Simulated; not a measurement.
# ReF6Tl2, r2SCAN: a self-consistent calculation at fixed positions

Program: an electronic-structure code (development build), plane waves with its own PAW datasets. The cell is a known structure type with other elements put in, then strained and with its atoms displaced. It was generated, and needn't be a real material.

## Input

Lengths are in Å, energies in eV and positions fractional. Keys for the starting density, mixing and convergence are left out.

```yaml
crystal:
  lattice:
    - [2.784346, 4.910315, -0.048064]
    - [-2.779252, 4.907374, -0.084032]
    - [0.028316, -0.060041, 4.484023]
  atoms:
    - { symbol: Re, position: [0.99468, 0.009552, 0.999038] }
    - { symbol: F, position: [0.315212, 0.839484, 0.254878] }
    - { symbol: F, position: [0.82842, 0.319848, 0.2541] }
    - { symbol: F, position: [0.866017, 0.835006, 0.220496] }
    - { symbol: F, position: [0.12066, 0.140719, 0.777186] }
    - { symbol: F, position: [0.137834, 0.670229, 0.794183] }
    - { symbol: F, position: [0.660929, 0.150415, 0.751699] }
    - { symbol: Tl, position: [0.335536, 0.316652, 0.257757] }
    - { symbol: Tl, position: [0.646584, 0.691786, 0.713786] }
kpoints:
  mp_grid: { grid: [4, 4, 4], shift: [0.0, 0.5, 0.0] }
magnetization:
  spin_polarized: false
scf:
  occupations: { method: fermi_dirac }
  lower_state_search: "off"
hamiltonian:
  pseudopotentials: { kind: paw }
  xc: r2scan
basis:
  ecutwfc: 500
```

## Result

- Free energy: -38654.5702 eV per cell, -4294.9522 eV per atom (its zero depends on the PAW datasets)
- Energy extrapolated to zero smearing: -38654.4627 eV per cell
- Valence electrons: 83
- k-points at the start of the run: 32
- Spin: not polarised

Electrons near each atom are the smooth valence density's integral over a sphere (radii in Å: Re 1.40, F 0.96, Tl 1.40). The spheres may overlap, only waves up to 11 Å⁻¹ are summed, and the values aren't ionic charges.

| Atom | Electrons |
|---|---|
| Re 1 | 15.86 |
| F 2 | 6.80 |
| F 3 | 6.82 |
| F 4 | 6.86 |
| F 5 | 7.02 |
| F 6 | 6.83 |
| F 7 | 6.78 |
| Tl 8 | 11.19 |
| Tl 9 | 11.19 |

Long-wave Fourier components of the smooth valence density, as its integral over the cell times exp(-iG·r), in electrons:

| h k l | d, Å | Re | Im |
|---|---|---|---|
| 1 1 0 | 4.907 | 10.3 | 0.66 |
| 1 0 0 | 4.843 | 10.4 | 0.51 |
| 0 1 0 | 4.837 | 12.5 | 0.18 |
| 0 0 1 | 4.482 | 12.0 | -0.45 |
| 1 1 -1 | 3.355 | 6.52 | 3.41 |
| 0 1 -1 | 3.329 | 15.4 | -1.54 |
| 1 0 -1 | 3.293 | 17.7 | -1.57 |
| 1 0 1 | 3.286 | 7.05 | -1.87 |
| 1 1 1 | 3.266 | 13.4 | 2.06 |
| 0 1 1 | 3.249 | 4.74 | 0.94 |
| 2 1 0 | 2.822 | 11.6 | 0.43 |
| 1 2 0 | 2.818 | 10.9 | -2.76 |
| 1 -1 0 | 2.782 | 9.38 | 0.13 |
| 2 2 0 | 2.454 | -16.7 | -5.28 |

This state isn't known to be the ground state.
